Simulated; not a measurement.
# Al4Li4O8, r2SCAN: a self-consistent calculation at fixed positions

Program: an electronic-structure code (development build), plane waves with its own PAW datasets. The cell is a known structure type with other elements put in, at an estimated volume, with no exact symmetry. It was generated, and needn't be a real material.

## Input

Lengths are in Å, energies in eV and positions fractional. Keys for the starting density, mixing and convergence are left out.

```yaml
crystal:
  lattice:
    - [5.26586063, 0.00364508, -0.00689144]
    - [0.00364508, 5.24090775, 0.00480478]
    - [-0.00839116, 0.00585013, 6.36097521]
  atoms:
    - { symbol: Al, position: [0.169234, 0.184584, 0.027368] }
    - { symbol: Al, position: [0.330333, 0.675892, 0.239012] }
    - { symbol: Al, position: [0.835088, 0.82706, 0.501044] }
    - { symbol: Al, position: [0.682093, 0.314731, 0.760743] }
    - { symbol: Li, position: [0.840264, 0.803487, 0.005848] }
    - { symbol: Li, position: [0.702164, 0.328789, 0.244302] }
    - { symbol: Li, position: [0.191365, 0.189369, 0.515673] }
    - { symbol: Li, position: [0.309014, 0.692848, 0.737814] }
    - { symbol: O, position: [0.21349, 0.831984, 0.025774] }
    - { symbol: O, position: [0.672938, 0.709944, 0.278925] }
    - { symbol: O, position: [0.794247, 0.166404, 0.526673] }
    - { symbol: O, position: [0.324186, 0.299657, 0.785549] }
    - { symbol: O, position: [0.714638, 0.654324, 0.719604] }
    - { symbol: O, position: [0.161899, 0.792485, 0.489198] }
    - { symbol: O, position: [0.281309, 0.365262, 0.228513] }
    - { symbol: O, position: [0.846395, 0.202161, 0.971234] }
kpoints:
  mp_grid: { grid: [4, 4, 3], shift: [0.5, 0.5, 0.5] }
magnetization:
  spin_polarized: false
scf:
  occupations: { method: fermi_dirac }
  lower_state_search: "off"
hamiltonian:
  pseudopotentials: { kind: paw }
  xc: r2scan
basis:
  ecutwfc: 500
```

## Result

- Free energy: -7556.1475 eV per cell, -472.2592 eV per atom (its zero depends on the PAW datasets)
- Energy extrapolated to zero smearing: -7556.1475 eV per cell
- Valence electrons: 72
- k-points at the start of the run: 24
- Spin: not polarised

Electrons near each atom are the smooth valence density's integral over a sphere (radii in Å: Al 1.40, Li 1.40, O 0.95). The spheres may overlap, only waves up to 11 Å⁻¹ are summed, and the values aren't ionic charges.

| Atom | Electrons |
|---|---|
| Al 1 | 4.23 |
| Al 2 | 4.50 |
| Al 3 | 4.39 |
| Al 4 | 4.12 |
| Li 5 | 3.32 |
| Li 6 | 3.22 |
| Li 7 | 3.27 |
| Li 8 | 3.49 |
| O 9 | 5.87 |
| O 10 | 5.85 |
| O 11 | 5.85 |
| O 12 | 5.80 |
| O 13 | 5.84 |
| O 14 | 5.85 |
| O 15 | 5.95 |
| O 16 | 5.92 |

Long-wave Fourier components of the smooth valence density, as the integral over the cell of the density times exp(-iG·r), in electrons:

| h k l | d, Å | Re | Im |
|---|---|---|---|
| 0 0 1 | 6.361 | -0.09 | 0.52 |
| 1 0 0 | 5.266 | 2.24 | -0.43 |
| 0 1 0 | 5.241 | -1.60 | 0.75 |
| 1 0 -1 | 4.061 | 1.66 | -2.96 |
| 1 0 1 | 4.051 | -1.16 | -2.39 |
| 0 1 1 | 4.048 | 2.48 | -1.70 |
| 0 1 -1 | 4.041 | -2.71 | -3.22 |
| 1 1 0 | 3.717 | 7.71 | 0.04 |
| 1 -1 0 | 3.712 | 7.04 | 1.12 |
| 1 -1 -1 | 3.211 | -2.07 | 0.56 |
| 1 1 -1 | 3.210 | -0.39 | -1.18 |
| 1 1 1 | 3.209 | 0.65 | -0.44 |
| 1 -1 1 | 3.202 | 2.15 | 0.38 |
| 0 0 2 | 3.180 | 0.43 | -1.21 |

This state isn't known to be the ground state.
